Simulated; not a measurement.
# SnRb2I6, a composed functional: a self-consistent calculation at fixed positions

Program: an electronic-structure code (development build), plane waves with its own PAW datasets. The cell is strained, with displaced atoms. It was generated, and needn't be a real material.

## Input

Lengths are in Å, energies in eV and positions fractional. Keys for the starting density, mixing and convergence are left out.

```yaml
crystal:
  lattice:
    - [0.149046, 5.735996, 5.66316]
    - [5.998849, 0.043268, 5.768938]
    - [6.162553, 6.005478, -0.120435]
  atoms:
    - { symbol: Sn, position: [0.988171, 0.008319, 0.999533] }
    - { symbol: Rb, position: [0.2654, 0.255189, 0.239481] }
    - { symbol: Rb, position: [0.74649, 0.766015, 0.742671] }
    - { symbol: I, position: [0.761321, 0.259458, 0.243828] }
    - { symbol: I, position: [0.24178, 0.759988, 0.231959] }
    - { symbol: I, position: [0.228985, 0.763601, 0.754502] }
    - { symbol: I, position: [0.76287, 0.272612, 0.722766] }
    - { symbol: I, position: [0.253024, 0.238713, 0.749139] }
    - { symbol: I, position: [0.755406, 0.736288, 0.257944] }
kpoints:
  mp_grid: { grid: [3, 3, 3], shift: [0.5, 0.0, 0.5] }
magnetization:
  spin_polarized: false
scf:
  occupations: { method: gaussian, width: 0.0221 }
  lower_state_search: "off"
hamiltonian:
  pseudopotentials: { kind: paw }
  xc:
    exchange: { pbe: { weight: 1.0, kappa: 1.01, mu: 0.1357 } }
    correlation: pbe
basis:
  ecutwfc: 420
```

## Result

- Free energy: -57010.8584 eV per cell, -6334.5398 eV per atom (its zero depends on the PAW datasets)
- Energy extrapolated to zero smearing: -57010.8584 eV per cell
- Valence electrons: 134
- k-points at the start of the run: 14
- Spin: not polarised

Electrons near each atom are the smooth valence density's integral over a sphere (radii in Å: Sn 1.40, Rb 1.40, I 1.40). The spheres may overlap, only waves up to 11 Å⁻¹ are summed, and the values aren't ionic charges.

| Atom | Electrons |
|---|---|
| Sn 1 | 12.04 |
| Rb 2 | 7.43 |
| Rb 3 | 7.42 |
| I 4 | 15.07 |
| I 5 | 15.09 |
| I 6 | 15.08 |
| I 7 | 15.06 |
| I 8 | 15.09 |
| I 9 | 15.07 |

Long-wave Fourier components of the smooth valence density, as the integral over the cell of the density times exp(-iG·r), in electrons:

| h k l | d, Å | Re | Im |
|---|---|---|---|
| 0 0 1 | 6.995 | 11.8 | -0.02 |
| 1 1 1 | 6.802 | 13.9 | 0.43 |
| 0 1 0 | 6.747 | 11.6 | -0.57 |
| 1 0 0 | 6.581 | 16.5 | 0.93 |
| 0 1 1 | 6.000 | 27.1 | 4.37 |
| 1 0 1 | 5.840 | 27.0 | -3.47 |
| 1 1 0 | 5.773 | 26.4 | -4.41 |
| 1 1 2 | 4.300 | -3.78 | -2.93 |
| 0 1 -1 | 4.188 | -3.37 | -0.32 |
| 1 0 -1 | 4.162 | -4.38 | -4.81 |
| 1 2 1 | 4.158 | -4.14 | -3.51 |
| 1 -1 0 | 4.079 | -3.96 | -5.80 |
| 2 1 1 | 4.028 | -4.19 | -0.46 |
| 0 1 2 | 3.665 | 5.36 | -0.42 |

This state isn't known to be the ground state.
